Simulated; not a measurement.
# Si4Cl4, PBEsol: a self-consistent calculation at fixed positions

Program: an electronic-structure code (development build), plane waves with its own PAW datasets. The cell is a known structure type with other elements put in, at an estimated volume. It was generated, and needn't be a real material.

## Input

Lengths are in Å, energies in eV and positions fractional. Keys for the starting density, mixing and convergence are left out.

```yaml
crystal:
  lattice:
    - [-3.295418, 3.295418, 4.393257]
    - [3.295418, -3.295418, 4.393257]
    - [3.295418, 3.295418, -4.393257]
  atoms:
    - { symbol: Si, position: [0.0, 0.0, 0.0] }
    - { symbol: Si, position: [0.0, 0.5, 0.0] }
    - { symbol: Si, position: [0.5, 0.0, 0.5] }
    - { symbol: Si, position: [0.0, 0.0, 0.5] }
    - { symbol: Cl, position: [0.43, 0.18, 0.25] }
    - { symbol: Cl, position: [0.18, 0.43, 0.75] }
    - { symbol: Cl, position: [0.57, 0.82, 0.75] }
    - { symbol: Cl, position: [0.82, 0.57, 0.25] }
kpoints:
  mp_grid: { grid: [4, 4, 4], shift: [0.5, 0.5, 0.5] }
magnetization:
  spin_polarized: false
scf:
  occupations: { method: cold, width: 0.2324 }
  lower_state_search: "off"
hamiltonian:
  pseudopotentials: { kind: paw }
  xc: pbesol
basis:
  ecutwfc: 420
```

## Result

- Free energy: -6727.5263 eV per cell, -840.9408 eV per atom (its zero depends on the PAW datasets)
- Energy extrapolated to zero smearing: -6727.5309 eV per cell
- Valence electrons: 44
- k-points at the start of the run: 11
- Spin: not polarised

Electrons near each atom are the smooth valence density's integral over a sphere (radii in Å: Si 1.40, Cl 1.28). The spheres may overlap, only waves up to 11 Å⁻¹ are summed, and the values aren't ionic charges.

| Atom | Electrons |
|---|---|
| Si 1 | 3.00 |
| Si 2 | 3.00 |
| Si 3 | 3.00 |
| Si 4 | 3.00 |
| Cl 5 | 6.27 |
| Cl 6 | 6.27 |
| Cl 7 | 6.27 |
| Cl 8 | 6.27 |

Long-wave Fourier components of the smooth valence density, as its integral over the cell times exp(-iG·r), in electrons:

| h k l | d, Å | Re | Im |
|---|---|---|---|
| 0 1 0 | 5.272 | -0.22 | 0.00 |
| 0 1 -1 | 5.272 | 0.22 | 0.00 |
| 1 0 0 | 5.272 | -0.22 | 0.00 |
| 1 0 -1 | 5.272 | -0.22 | 0.00 |
| 1 -1 1 | 3.295 | -15.7 | 0.00 |
| 1 -1 -1 | 3.295 | 15.7 | 0.00 |
| 0 2 -1 | 3.197 | 11.5 | 0.00 |
| 1 1 0 | 3.197 | -11.5 | 0.00 |
| 1 1 -2 | 3.197 | 11.5 | 0.00 |
| 2 0 -1 | 3.197 | -11.5 | 0.00 |
| 0 1 1 | 2.795 | -4.38 | 0.00 |
| 0 1 -2 | 2.795 | 4.38 | 0.00 |
| 1 0 1 | 2.795 | 4.38 | 0.00 |
| 1 0 -2 | 2.795 | 4.38 | 0.00 |

This state isn't known to be the ground state.
